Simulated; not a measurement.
# HgAs2K4Ir4Sr2, PBE: a self-consistent calculation at fixed positions

Program: an electronic-structure code (development build), plane waves with its own PAW datasets. The cell is a stack of two films. It was generated, and needn't be a real material.

## Input

Lengths are in Å, energies in eV and positions fractional. Keys for the starting density, mixing and convergence are left out.

```yaml
crystal:
  lattice:
    - [5.555186, 0.060303, -0.0067]
    - [2.829815, 4.703397, -0.016435]
    - [-0.017815, -0.040173, 13.914573]
  atoms:
    - { symbol: Hg, position: [0.034649, 0.213364, 0.325737] }
    - { symbol: As, position: [0.033821, 0.252076, 0.505856] }
    - { symbol: As, position: [0.034311, 0.245731, 0.14503] }
    - { symbol: K, position: [0.384092, 0.540395, 0.43859] }
    - { symbol: K, position: [0.68912, 0.905959, 0.222303] }
    - { symbol: K, position: [0.377093, 0.560707, 0.08141] }
    - { symbol: K, position: [0.695501, 0.905578, 0.569664] }
    - { symbol: Ir, position: [0.091269, 0.919258, 0.751409] }
    - { symbol: Ir, position: [0.583103, 0.416205, 0.744987] }
    - { symbol: Ir, position: [0.404109, 0.765471, 0.886154] }
    - { symbol: Ir, position: [0.581346, 0.917221, 0.754259] }
    - { symbol: Sr, position: [0.102165, 0.416871, 0.854794] }
    - { symbol: Sr, position: [0.730501, 0.095526, 0.928439] }
kpoints:
  mp_grid: { grid: [4, 4, 2], shift: [0.0, 0.0, 0.5] }
magnetization:
  spin_polarized: false
scf:
  occupations: { method: fermi_dirac }
  lower_state_search: "off"
hamiltonian:
  pseudopotentials: { kind: paw }
  xc: pbe
basis:
  ecutwfc: 420
```

## Result

- Free energy: -84504.2793 eV per cell, -6500.3292 eV per atom (its zero depends on the PAW datasets)
- Energy extrapolated to zero smearing: -84504.1153 eV per cell
- Valence electrons: 174
- k-points at the start of the run: 16
- Spin: not polarised

Electrons near each atom are the smooth valence density's integral over a sphere (radii in Å: Hg 1.40, As 1.40, K 1.40, Ir 1.40, Sr 1.40). The spheres may overlap, only waves up to 11 Å⁻¹ are summed, and the values aren't ionic charges.

| Atom | Electrons |
|---|---|
| Hg 1 | 18.71 |
| As 2 | 13.96 |
| As 3 | 14.01 |
| K 4 | 7.87 |
| K 5 | 7.86 |
| K 6 | 7.93 |
| K 7 | 7.98 |
| Ir 8 | 16.02 |
| Ir 9 | 15.92 |
| Ir 10 | 16.24 |
| Ir 11 | 16.09 |
| Sr 12 | 8.25 |
| Sr 13 | 8.25 |

Long-wave Fourier components of the smooth valence density, as its integral over the cell times exp(-iG·r), in electrons:

| h k l | d, Å | Re | Im |
|---|---|---|---|
| 0 0 1 | 13.914 | 5.52 | 31.5 |
| 0 0 2 | 6.957 | -33.5 | 20.3 |
| 1 1 0 | 4.821 | 12.7 | -33.7 |
| 1 0 0 | 4.729 | 7.36 | -4.41 |
| 0 1 0 | 4.672 | 15.1 | -16.8 |
| 0 0 3 | 4.638 | -28.3 | -21.4 |
| 1 1 -1 | 4.563 | 22.1 | -7.48 |
| 1 1 1 | 4.549 | -5.93 | 18.5 |
| 1 0 1 | 4.479 | -21.7 | -36.7 |
| 1 0 -1 | 4.476 | -9.08 | 28.3 |
| 0 1 -1 | 4.437 | 28.3 | 5.69 |
| 0 1 1 | 4.422 | -31.4 | 23.6 |
| 1 1 -2 | 3.972 | -11.6 | -3.26 |
| 1 1 2 | 3.954 | 8.25 | 13.0 |

This state isn't known to be the ground state.
